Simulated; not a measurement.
# Y2Al3Si2N2Cl2, PBE: a self-consistent calculation at fixed positions

Program: an electronic-structure code (development build), plane waves with its own PAW datasets. The cell is a stack of two films. It was generated, and needn't be a real material.

## Input

Lengths are in Å, energies in eV and positions fractional. Keys for the starting density, mixing and convergence are left out.

```yaml
crystal:
  lattice:
    - [5.530948, 0.089772, 0.069919]
    - [-0.808668, -3.912066, 0.031287]
    - [0.155278, -0.130094, 11.961687]
  atoms:
    - { symbol: "Y", position: [0.310164, 0.959038, 0.089162] }
    - { symbol: "Y", position: [0.927639, 0.839233, 0.437827] }
    - { symbol: Al, position: [0.787318, 0.772188, 0.184063] }
    - { symbol: Al, position: [0.558884, 0.16619, 0.350214] }
    - { symbol: Al, position: [0.162172, 0.42687, 0.278295] }
    - { symbol: Si, position: [0.507393, 0.676131, 0.439793] }
    - { symbol: Si, position: [0.941168, 0.322128, 0.075764] }
    - { symbol: "N", position: [0.095755, 0.389196, 0.66683] }
    - { symbol: "N", position: [0.557413, 0.267505, 0.882335] }
    - { symbol: Cl, position: [0.562925, 0.834003, 0.673114] }
    - { symbol: Cl, position: [0.129192, 0.777751, 0.871297] }
kpoints:
  mp_grid: { grid: [4, 5, 2], shift: [0.0, 0.5, 0.5] }
magnetization:
  spin_polarized: false
scf:
  occupations: { method: fermi_dirac }
  lower_state_search: "off"
hamiltonian:
  pseudopotentials: { kind: paw }
  xc: pbe
basis:
  ecutwfc: 420
```

## Result

- Free energy: -13496.3531 eV per cell, -1226.9412 eV per atom (its zero depends on the PAW datasets)
- Energy extrapolated to zero smearing: -13496.1220 eV per cell
- Valence electrons: 63
- k-points at the start of the run: 20
- Spin: not polarised

Electrons near each atom are the smooth valence density's integral over a sphere (radii in Å: Y 1.40, Al 1.40, Si 1.40, N 1.02, Cl 1.28). The spheres may overlap, only waves up to 11 Å⁻¹ are summed, and the values aren't ionic charges.

| Atom | Electrons |
|---|---|
| Y 1 | 8.87 |
| Y 2 | 9.10 |
| Al 3 | 2.09 |
| Al 4 | 2.36 |
| Al 5 | 2.05 |
| Si 6 | 3.65 |
| Si 7 | 3.19 |
| N 8 | 4.05 |
| N 9 | 4.08 |
| Cl 10 | 5.94 |
| Cl 11 | 5.98 |

Long-wave Fourier components of the smooth valence density, as its integral over the cell times exp(-iG·r), in electrons:

| h k l | d, Å | Re | Im |
|---|---|---|---|
| 0 0 1 | 11.957 | 0.77 | -1.33 |
| 0 0 2 | 5.978 | 4.22 | 0.79 |
| 1 0 0 | 5.396 | 2.09 | -4.87 |
| 1 0 1 | 4.974 | -3.00 | -12.5 |
| 1 0 -1 | 4.865 | -4.02 | -6.90 |
| 1 0 2 | 4.066 | -2.33 | 3.49 |
| 0 0 3 | 3.986 | -0.59 | -10.3 |
| 1 0 -2 | 3.948 | 7.87 | -2.89 |
| 0 1 0 | 3.898 | 7.93 | 9.29 |
| 0 1 1 | 3.730 | 3.50 | -9.81 |
| 0 1 -1 | 3.682 | 1.92 | -1.85 |
| 1 -1 0 | 3.550 | -3.49 | -4.83 |
| 1 -1 -1 | 3.403 | -5.81 | -6.14 |
| 1 -1 1 | 3.402 | -14.3 | -13.3 |

This state isn't known to be the ground state.
